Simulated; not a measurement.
# CaSiO3, a composed functional: a self-consistent calculation at fixed positions

Program: an electronic-structure code (development build), plane waves with its own PAW datasets. The cell is a known structure type with other elements put in, then strained and with its atoms displaced. It was generated, and needn't be a real material.

## Input

Lengths are in Å, energies in eV and positions fractional. Keys for the starting density, mixing and convergence are left out.

```yaml
crystal:
  lattice:
    - [3.827941, -4.9e-05, -0.002724]
    - [-4.9e-05, 3.818567, 0.000141]
    - [-0.002724, 0.000141, 3.797832]
  atoms:
    - { symbol: Ca, position: [0.012286, 0.013507, 0.001778] }
    - { symbol: Si, position: [0.495088, 0.528549, 0.503203] }
    - { symbol: O, position: [0.459768, 0.478586, 0.993453] }
    - { symbol: O, position: [0.972803, 0.513058, 0.501606] }
    - { symbol: O, position: [0.517107, 0.004019, 0.49806] }
kpoints:
  mp_grid: { grid: [5, 5, 5], shift: [0.5, 0.0, 0.0] }
magnetization:
  spin_polarized: false
scf:
  occupations: { method: gaussian, width: 0.058 }
  lower_state_search: "off"
hamiltonian:
  pseudopotentials: { kind: paw }
  xc: { exchange: { rpw86: 0.43, b88: 0.57 }, correlation: pbesol }
basis:
  ecutwfc: 420
```

## Result

- Free energy: -4197.1779 eV per cell, -839.4356 eV per atom (its zero depends on the PAW datasets)
- Energy extrapolated to zero smearing: -4197.1779 eV per cell
- Valence electrons: 32
- k-points at the start of the run: 63
- Spin: not polarised

Electrons near each atom are the smooth valence density's integral over a sphere (radii in Å: Ca 1.40, Si 1.40, O 0.95). The spheres may overlap, only waves up to 11 Å⁻¹ are summed, and the values aren't ionic charges.

| Atom | Electrons |
|---|---|
| Ca 1 | 8.39 |
| Si 2 | 4.63 |
| O 3 | 5.76 |
| O 4 | 5.76 |
| O 5 | 5.76 |

Long-wave Fourier components of the smooth valence density, as the integral over the cell of the density times exp(-iG·r), in electrons:

| h k l | d, Å | Re | Im |
|---|---|---|---|
| 1 0 0 | 3.828 | 0.17 | -0.41 |
| 0 1 0 | 3.819 | 0.13 | -0.68 |
| 0 0 1 | 3.798 | 0.07 | 0.16 |
| 1 -1 0 | 2.704 | 1.55 | -0.04 |
| 1 1 0 | 2.703 | 1.11 | 0.81 |
| 1 0 -1 | 2.698 | 1.56 | -2.49 |
| 1 0 1 | 2.694 | 1.64 | -2.79 |
| 0 1 1 | 2.693 | 1.44 | -1.73 |
| 0 1 -1 | 2.693 | 1.42 | -1.04 |
| 1 -1 -1 | 2.204 | 14.1 | 0.85 |
| 1 1 -1 | 2.203 | 14.0 | 0.47 |
| 1 1 1 | 2.201 | 13.9 | 0.68 |
| 1 -1 1 | 2.201 | 14.1 | 1.08 |
| 2 0 0 | 1.914 | 11.2 | 1.22 |

This state isn't known to be the ground state.
